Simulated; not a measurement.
# Sr2F2Zn2C2, r2SCAN0: a self-consistent calculation at fixed positions

Program: an electronic-structure code (development build), plane waves with its own PAW datasets. The cell is a known structure type with other elements put in, at an estimated volume. It was generated, and needn't be a real material.

## Input

Lengths are in Å, energies in eV and positions fractional. Keys for the starting density, mixing and convergence are left out.

```yaml
crystal:
  lattice:
    - [3.853269, 0.0, 0.0]
    - [0.0, 3.853269, 0.0]
    - [0.0, 0.0, 8.612907]
  atoms:
    - { symbol: Sr, position: [0.25, 0.25, 0.3424] }
    - { symbol: Sr, position: [0.75, 0.75, 0.6576] }
    - { symbol: F, position: [0.25, 0.75, 0.5] }
    - { symbol: F, position: [0.75, 0.25, 0.5] }
    - { symbol: Zn, position: [0.25, 0.75, 0.0] }
    - { symbol: Zn, position: [0.75, 0.25, 0.0] }
    - { symbol: C, position: [0.75, 0.75, 0.1642] }
    - { symbol: C, position: [0.25, 0.25, 0.8358] }
kpoints:
  mp_grid: { grid: [3, 3, 1], shift: [0, 0, 0] }
magnetization:
  spin_polarized: false
scf:
  occupations: { method: fermi_dirac, width: 0.0141 }
hamiltonian:
  pseudopotentials: { kind: paw }
  xc: r2scan0
basis:
  ecutwfc: 500
```

## Result

The hybrid ran on the mesh above. Its free energy and density were then corrected to a 5×5×2 mesh, by adding the change that an r2SCAN run showed between the two meshes.

- Free energy: -15881.2938 eV per cell, -1985.1617 eV per atom (its zero depends on the PAW datasets)
- Valence electrons: 66
- k-points at the start of the run: 3
- Spin: not polarised

Electrons near each atom are the smooth valence density's integral over a sphere (radii in Å: Sr 1.40, F 0.96, Zn 1.40, C 1.06). The spheres may overlap, only waves up to 11 Å⁻¹ are summed, and the values aren't ionic charges.

| Atom | Electrons |
|---|---|
| Sr 1 | 8.09 |
| Sr 2 | 8.09 |
| F 3 | 6.83 |
| F 4 | 6.83 |
| Zn 5 | 11.27 |
| Zn 6 | 11.27 |
| C 7 | 3.32 |
| C 8 | 3.32 |

Long-wave Fourier components of the smooth valence density, as its integral over the cell times exp(-iG·r), in electrons:

| h k l | d, Å | Re | Im |
|---|---|---|---|
| 0 0 1 | 8.613 | 3.31 | 0.00 |
| 0 0 2 | 4.306 | 24.1 | 0.00 |
| 0 1 1 | 3.517 | -4.43 | 0.00 |
| 0 1 -1 | 3.517 | 4.43 | 0.00 |
| 1 0 1 | 3.517 | -4.43 | 0.00 |
| 1 0 -1 | 3.517 | 4.43 | 0.00 |
| 0 1 2 | 2.872 | 11.9 | 0.00 |
| 0 1 -2 | 2.872 | -11.9 | 0.00 |
| 1 0 2 | 2.872 | 11.9 | 0.00 |
| 1 0 -2 | 2.872 | -11.9 | 0.00 |
| 0 0 3 | 2.871 | 9.93 | 0.00 |
| 1 1 0 | 2.725 | 14.2 | 0.00 |
| 1 -1 0 | 2.725 | -14.2 | 0.00 |
| 1 1 1 | 2.598 | 7.65 | 0.00 |

This state isn't known to be the ground state.
